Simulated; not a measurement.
# RbP8AuSe2, PBE with spin-orbit coupling: a self-consistent calculation at fixed positions

Program: an electronic-structure code (development build), plane waves with its own PAW datasets. The cell is a known structure type with other elements put in, at an estimated volume. It was generated, and needn't be a real material.

## Input

Lengths are in Å, energies in eV and positions fractional. Keys for the starting density, mixing and convergence are left out.

```yaml
crystal:
  lattice:
    - [0.0, 5.880794, 0.0]
    - [6.068468, -2.940397, 0.0]
    - [3.705068, 0.0, -7.447479]
  atoms:
    - { symbol: Rb, position: [0.5, 0.0, 0.5] }
    - { symbol: P, position: [0.6757, 0.3514, 0.074] }
    - { symbol: P, position: [0.3243, 0.6486, 0.926] }
    - { symbol: Au, position: [0.0, 0.0, 0.0] }
    - { symbol: P, position: [0.3695, 0.2332, 0.7903] }
    - { symbol: P, position: [0.1363, 0.7668, 0.2097] }
    - { symbol: P, position: [0.6305, 0.7668, 0.2097] }
    - { symbol: P, position: [0.8637, 0.2332, 0.7903] }
    - { symbol: Se, position: [0.6995, 0.399, 0.8421] }
    - { symbol: Se, position: [0.3005, 0.601, 0.1579] }
    - { symbol: P, position: [0.8538, 0.7076, 0.67] }
    - { symbol: P, position: [0.1462, 0.2924, 0.33] }
kpoints:
  mp_grid: { grid: [4, 4, 3], shift: [0.0, 0.5, 0.5] }
magnetization:
  noncollinear: true
  spin_orbit: true
scf:
  occupations: { method: fermi_dirac }
hamiltonian:
  pseudopotentials: { kind: paw_fr }
  xc: pbe
total_charge: -1
basis:
  ecutwfc: 420
```

## Result

- Free energy: -33404.2045 eV per cell, -2783.6837 eV per atom (its zero depends on the PAW datasets)
- Energy extrapolated to zero smearing: -33404.0778 eV per cell
- Valence electrons: 101
- k-points at the start of the run: 16
- Spin: spinor wavefunctions, with every site's spin moment under 0.01 μB

Electrons near each atom are the smooth valence density's integral over a sphere (radii in Å: Rb 1.40, P 1.39, Au 1.40, Se 1.40). The spheres may overlap, only waves up to 11 Å⁻¹ are summed, and the values aren't ionic charges.

| Atom | Electrons |
|---|---|
| Rb 1 | 7.50 |
| P 2 | 5.29 |
| P 3 | 5.29 |
| Au 4 | 18.48 |
| P 5 | 5.25 |
| P 6 | 5.25 |
| P 7 | 5.25 |
| P 8 | 5.25 |
| Se 9 | 17.46 |
| Se 10 | 17.46 |
| P 11 | 5.52 |
| P 12 | 5.52 |

Long-wave Fourier components of the smooth valence density, as its integral over the cell times exp(-iG·r), in electrons:

| h k l | d, Å | Re | Im |
|---|---|---|---|
| 0 0 1 | 7.447 | 33.5 | 0.00 |
| 0 1 1 | 5.784 | 13.7 | 0.00 |
| 0 1 0 | 5.433 | -4.36 | 0.00 |
| 1 0 0 | 5.172 | 1.65 | 0.00 |
| 1 -1 0 | 5.172 | 1.65 | 0.00 |
| 1 0 1 | 4.745 | -11.0 | 0.00 |
| 1 -1 -1 | 4.745 | -11.0 | 0.00 |
| 0 1 2 | 4.017 | 45.5 | 0.00 |
| 1 0 -1 | 3.880 | 32.9 | 0.00 |
| 1 -1 1 | 3.880 | 32.9 | 0.00 |
| 0 0 2 | 3.724 | 0.46 | 0.00 |
| 0 1 -1 | 3.678 | -19.4 | 0.00 |
| 1 0 2 | 3.381 | -5.52 | 0.00 |
| 1 -1 -2 | 3.381 | -5.52 | 0.00 |

This state isn't known to be the ground state.
